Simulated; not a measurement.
# N4Ca8, PBE: a self-consistent calculation at fixed positions

Program: an electronic-structure code (development build), plane waves with its own PAW datasets. The cell is strained, with displaced atoms. It was generated, and needn't be a real material.

## Input

Lengths are in Å, energies in eV and positions fractional. Keys for the starting density, mixing and convergence are left out.

```yaml
crystal:
  lattice:
    - [5.442301, 3.156224, -0.016504]
    - [-3.588318, 6.243369, 0.025799]
    - [-1.829114, 1.04569, 6.07807]
  atoms:
    - { symbol: "N", position: [0.993447, 0.998233, 0.991329] }
    - { symbol: "N", position: [0.000379, 0.504176, 0.994418] }
    - { symbol: "N", position: [0.501053, 0.247111, 0.003193] }
    - { symbol: "N", position: [0.49755, 0.749216, 0.989603] }
    - { symbol: Ca, position: [0.138979, 0.302171, 0.805814] }
    - { symbol: Ca, position: [0.137752, 0.802669, 0.799869] }
    - { symbol: Ca, position: [0.631545, 0.059057, 0.802176] }
    - { symbol: Ca, position: [0.631367, 0.551942, 0.79898] }
    - { symbol: Ca, position: [0.369678, 0.447162, 0.201228] }
    - { symbol: Ca, position: [0.361754, 0.948792, 0.206393] }
    - { symbol: Ca, position: [0.861765, 0.1978, 0.20047] }
    - { symbol: Ca, position: [0.862278, 0.697164, 0.201317] }
kpoints:
  mp_grid: { grid: [3, 3, 3], shift: [0.5, 0.0, 0.5] }
magnetization:
  spin_polarized: false
scf:
  occupations: { method: fermi_dirac }
  lower_state_search: "off"
hamiltonian:
  pseudopotentials: { kind: paw }
  xc: pbe
basis:
  ecutwfc: 420
```

## Result

- Free energy: -16079.7096 eV per cell, -1339.9758 eV per atom (its zero depends on the PAW datasets)
- Energy extrapolated to zero smearing: -16079.6462 eV per cell
- Valence electrons: 100
- k-points at the start of the run: 14
- Spin: not polarised

Electrons near each atom are the smooth valence density's integral over a sphere (radii in Å: N 1.02, Ca 1.40). The spheres may overlap, only waves up to 11 Å⁻¹ are summed, and the values aren't ionic charges.

| Atom | Electrons |
|---|---|
| N 1 | 4.76 |
| N 2 | 4.75 |
| N 3 | 4.79 |
| N 4 | 4.76 |
| Ca 5 | 8.62 |
| Ca 6 | 8.64 |
| Ca 7 | 8.64 |
| Ca 8 | 8.62 |
| Ca 9 | 8.60 |
| Ca 10 | 8.56 |
| Ca 11 | 8.59 |
| Ca 12 | 8.59 |

Long-wave Fourier components of the smooth valence density, as the integral over the cell of the density times exp(-iG·r), in electrons:

| h k l | d, Å | Re | Im |
|---|---|---|---|
| 0 1 0 | 6.890 | -0.05 | -0.28 |
| 1 0 0 | 6.194 | -0.83 | -0.08 |
| 0 0 1 | 6.069 | 39.7 | 0.42 |
| 0 1 1 | 5.399 | -0.39 | -0.46 |
| 1 0 -1 | 4.773 | -0.43 | 0.14 |
| 1 1 0 | 4.737 | 0.62 | 0.43 |
| 1 -1 0 | 4.486 | -0.06 | -0.70 |
| 1 -1 -1 | 4.319 | 0.45 | 0.36 |
| 0 1 -1 | 4.012 | 0.13 | -0.28 |
| 1 0 1 | 3.998 | 0.54 | 0.12 |
| 1 1 1 | 3.859 | 0.09 | 0.83 |
| 1 1 -1 | 3.620 | -0.04 | 0.34 |
| 0 2 1 | 3.459 | -0.05 | -0.65 |
| 0 2 0 | 3.445 | -0.29 | -0.75 |

This state isn't known to be the ground state.
